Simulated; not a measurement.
# Mn2S3Ni4, a composed functional: a self-consistent calculation at fixed positions

Program: an electronic-structure code (development build), plane waves with its own PAW datasets. The cell is a crystal's, with a point defect. It was generated, and needn't be a real material.

## Input

Lengths are in Å, energies in eV and positions fractional. Keys for the starting density, mixing and convergence are left out.

```yaml
crystal:
  lattice:
    - [0.014126, -0.015943, 5.013628]
    - [6.141291, 0.009992, 0.016713]
    - [3.072655, 5.653803, -2.515584]
  atoms:
    - { symbol: Mn, position: [0.247818, 0.003009, 0.995939] }
    - { symbol: Mn, position: [0.735257, 0.00796, 0.989656] }
    - { symbol: S, position: [0.899831, 0.286213, 0.789129] }
    - { symbol: S, position: [0.113272, 0.701992, 0.184825] }
    - { symbol: S, position: [0.595572, 0.092549, 0.195699] }
    - { symbol: Ni, position: [0.13711, 0.202369, 0.277207] }
    - { symbol: Ni, position: [0.818218, 0.831917, 0.702306] }
    - { symbol: Ni, position: [0.346516, 0.518394, 0.691781] }
    - { symbol: Ni, position: [0.634225, 0.505325, 0.282834] }
kpoints:
  mp_grid: { grid: [4, 4, 3], shift: [0.0, 0.5, 0.0] }
magnetization:
  spin_polarized: false
scf:
  occupations: { method: methfessel_paxton, width: 0.0171 }
  lower_state_search: "off"
hamiltonian:
  pseudopotentials: { kind: paw }
  xc: { exchange: r2scan, correlation: pbesol }
total_charge: 2
basis:
  ecutwfc: 500
```

## Result

- Free energy: -33946.6255 eV per cell, -3771.8473 eV per atom (its zero depends on the PAW datasets)
- Energy extrapolated to zero smearing: -33946.6256 eV per cell
- Valence electrons: 118
- k-points at the start of the run: 24
- Spin: not polarised

Electrons near each atom are the smooth valence density's integral over a sphere (radii in Å: Mn 1.40, S 1.32, Ni 1.38). The spheres may overlap, only waves up to 11 Å⁻¹ are summed, and the values aren't ionic charges.

| Atom | Electrons |
|---|---|
| Mn 1 | 15.49 |
| Mn 2 | 15.18 |
| S 3 | 5.58 |
| S 4 | 5.48 |
| S 5 | 5.58 |
| Ni 6 | 16.81 |
| Ni 7 | 16.78 |
| Ni 8 | 16.73 |
| Ni 9 | 16.83 |

Long-wave Fourier components of the smooth valence density, as its integral over the cell times exp(-iG·r), in electrons:

| h k l | d, Å | Re | Im |
|---|---|---|---|
| 0 0 1 | 5.641 | 14.4 | -4.20 |
| 0 1 1 | 5.401 | 8.71 | -1.85 |
| 0 1 0 | 5.386 | 8.16 | -2.46 |
| 1 0 -1 | 4.592 | 6.64 | -1.29 |
| 1 0 0 | 4.571 | -0.60 | 3.20 |
| 1 1 0 | 3.894 | 3.65 | 2.43 |
| 1 -1 -1 | 3.873 | 6.97 | -4.80 |
| 0 1 2 | 3.212 | 48.9 | 3.79 |
| 1 1 -1 | 3.209 | 34.2 | -2.04 |
| 1 -1 -2 | 3.203 | -41.0 | -5.21 |
| 0 1 -1 | 3.202 | 48.9 | -4.96 |
| 1 1 1 | 3.201 | -37.3 | -1.31 |
| 1 -1 0 | 3.183 | 34.4 | 9.28 |
| 0 2 1 | 3.071 | -5.24 | -0.45 |

This state isn't known to be the ground state.
